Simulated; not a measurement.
# Cr2Te2Co2, PBE +U: a self-consistent calculation at fixed positions

Program: an electronic-structure code (development build), plane waves with its own PAW datasets. The cell is a known structure type with other elements put in, then strained and with its atoms displaced. It was generated, and needn't be a real material.

## Input

Lengths are in Å, energies in eV and positions fractional. Keys for the starting density, mixing and convergence are left out.

```yaml
crystal:
  lattice:
    - [5.012675, 0.01116, 0.009194]
    - [0.010753, 4.869808, 0.001288]
    - [0.015507, 0.002255, 8.441734]
  atoms:
    - { symbol: Cr, position: [0.011683, 0.964658, 0.539313] }
    - { symbol: Cr, position: [0.498516, 0.604236, 0.42921] }
    - { symbol: Te, position: [0.962314, 0.975581, 0.038106] }
    - { symbol: Te, position: [0.557899, 0.492319, 0.004901] }
    - { symbol: Co, position: [0.041065, 0.463469, 0.242355] }
    - { symbol: Co, position: [0.515214, 0.005657, 0.738424] }
kpoints:
  mp_grid: { grid: [4, 4, 2], shift: [0.0, 0.5, 0.5] }
magnetization:
  spin_polarized: false
scf:
  occupations: { method: fermi_dirac }
  lower_state_search: "off"
hamiltonian:
  pseudopotentials: { kind: paw }
  xc: pbe
  hubbard:
    projectors: all-electron-ortho-atomic
    sites:
      - { species: Co, l: d, u: 6.04, j: 0.84 }
      - { species: Cr, l: d, u: 3.7, j: 0.42 }
basis:
  ecutwfc: 420
```

## Result

- Free energy: -30941.1791 eV per cell, -5156.8632 eV per atom (its zero depends on the PAW datasets)
- Energy extrapolated to zero smearing: -30941.0687 eV per cell
- Valence electrons: 94
- k-points at the start of the run: 16
- Spin: not polarised

Electrons near each atom are the smooth valence density's integral over a sphere (radii in Å: Cr 1.40, Te 1.40, Co 1.39). The spheres may overlap, only waves up to 11 Å⁻¹ are summed, and the values aren't ionic charges.

| Atom | Electrons |
|---|---|
| Cr 1 | 12.51 |
| Cr 2 | 12.53 |
| Te 3 | 13.88 |
| Te 4 | 13.89 |
| Co 5 | 15.99 |
| Co 6 | 15.88 |

Eigenvalues of the Hubbard occupation matrices (for one spin):

- Cr 1 3d: 0.03 0.06 0.29 0.97 0.98
- Cr 2 3d: 0.03 0.05 0.30 0.96 0.99
- Co 5 3d: 0.30 0.79 0.93 0.98 0.98
- Co 6 3d: 0.15 0.90 0.93 0.99 0.99

Long-wave Fourier components of the smooth valence density, as its integral over the cell times exp(-iG·r), in electrons:

| h k l | d, Å | Re | Im |
|---|---|---|---|
| 0 0 1 | 8.442 | 4.14 | -6.42 |
| 1 0 0 | 5.013 | 0.12 | 4.10 |
| 0 1 0 | 4.870 | 2.39 | 7.18 |
| 1 0 1 | 4.317 | -3.00 | -15.7 |
| 1 0 -1 | 4.303 | 5.26 | 30.9 |
| 0 0 2 | 4.221 | 10.4 | -6.33 |
| 0 1 1 | 4.219 | -4.83 | 24.8 |
| 0 1 -1 | 4.217 | -4.63 | -39.8 |
| 1 1 0 | 3.501 | 10.9 | -1.67 |
| 1 -1 0 | 3.485 | 12.2 | 7.10 |
| 1 1 1 | 3.237 | -0.79 | 1.04 |
| 1 0 2 | 3.235 | 2.85 | -8.19 |
| 1 1 -1 | 3.230 | 5.91 | 7.68 |
| 1 -1 1 | 3.224 | 12.0 | -10.7 |

A later search on this cell and these settings reached a state 3.3 meV per atom lower, so the state above isn't the ground state.
